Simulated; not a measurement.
# K2S2Cu2, BLYP: a self-consistent calculation at fixed positions

Program: an electronic-structure code (development build), plane waves with its own PAW datasets. The cell is a known structure type with other elements put in, at an estimated volume. It was generated, and needn't be a real material.

## Input

Lengths are in Å, energies in eV and positions fractional. Keys for the starting density, mixing and convergence are left out.

```yaml
crystal:
  lattice:
    - [3.10896267, 3.88103335, 0.0]
    - [3.10896267, -3.88103335, 0.0]
    - [0.0, 0.0, -6.38812223]
  atoms:
    - { symbol: K, position: [0.3655, 0.6345, 0.75] }
    - { symbol: K, position: [0.6345, 0.3655, 0.25] }
    - { symbol: S, position: [0.7847, 0.2153, 0.75] }
    - { symbol: S, position: [0.2153, 0.7847, 0.25] }
    - { symbol: Cu, position: [0.0, 0.0, 0.0] }
    - { symbol: Cu, position: [0.0, 0.0, 0.5] }
kpoints:
  mp_grid: { grid: [4, 4, 3], shift: [0.5, 0.5, 0.0] }
magnetization:
  spin_polarized: false
scf:
  occupations: { method: fermi_dirac }
  lower_state_search: "off"
hamiltonian:
  pseudopotentials: { kind: paw }
  xc: blyp
basis:
  ecutwfc: 420
```

## Result

- Free energy: -18173.3341 eV per cell, -3028.8890 eV per atom (its zero depends on the PAW datasets)
- Energy extrapolated to zero smearing: -18173.3341 eV per cell
- Valence electrons: 68
- k-points at the start of the run: 12
- Spin: not polarised

Electrons near each atom are the smooth valence density's integral over a sphere (radii in Å: K 1.40, S 1.32, Cu 1.40). The spheres may overlap, only waves up to 11 Å⁻¹ are summed, and the values aren't ionic charges.

| Atom | Electrons |
|---|---|
| K 1 | 7.87 |
| K 2 | 7.87 |
| S 3 | 5.32 |
| S 4 | 5.32 |
| Cu 5 | 18.43 |
| Cu 6 | 18.43 |

Long-wave Fourier components of the smooth valence density, as the integral over the cell of the density times exp(-iG·r), in electrons:

| h k l | d, Å | Re | Im |
|---|---|---|---|
| 0 1 0 | 4.853 | 26.8 | 0.00 |
| 1 0 0 | 4.853 | 26.8 | 0.00 |
| 1 -1 0 | 3.881 | 23.6 | 0.00 |
| 0 1 1 | 3.864 | -1.77 | 0.00 |
| 0 1 -1 | 3.864 | 1.77 | 0.00 |
| 1 0 1 | 3.864 | 1.77 | 0.00 |
| 1 0 -1 | 3.864 | -1.77 | 0.00 |
| 1 -1 1 | 3.317 | -13.6 | 0.00 |
| 1 -1 -1 | 3.317 | 13.6 | 0.00 |
| 0 0 2 | 3.194 | 13.2 | 0.00 |
| 1 1 0 | 3.109 | 45.4 | 0.00 |
| 0 1 2 | 2.668 | 32.7 | 0.00 |
| 0 1 -2 | 2.668 | 32.7 | 0.00 |
| 1 0 2 | 2.668 | 32.7 | 0.00 |

This state isn't known to be the ground state.
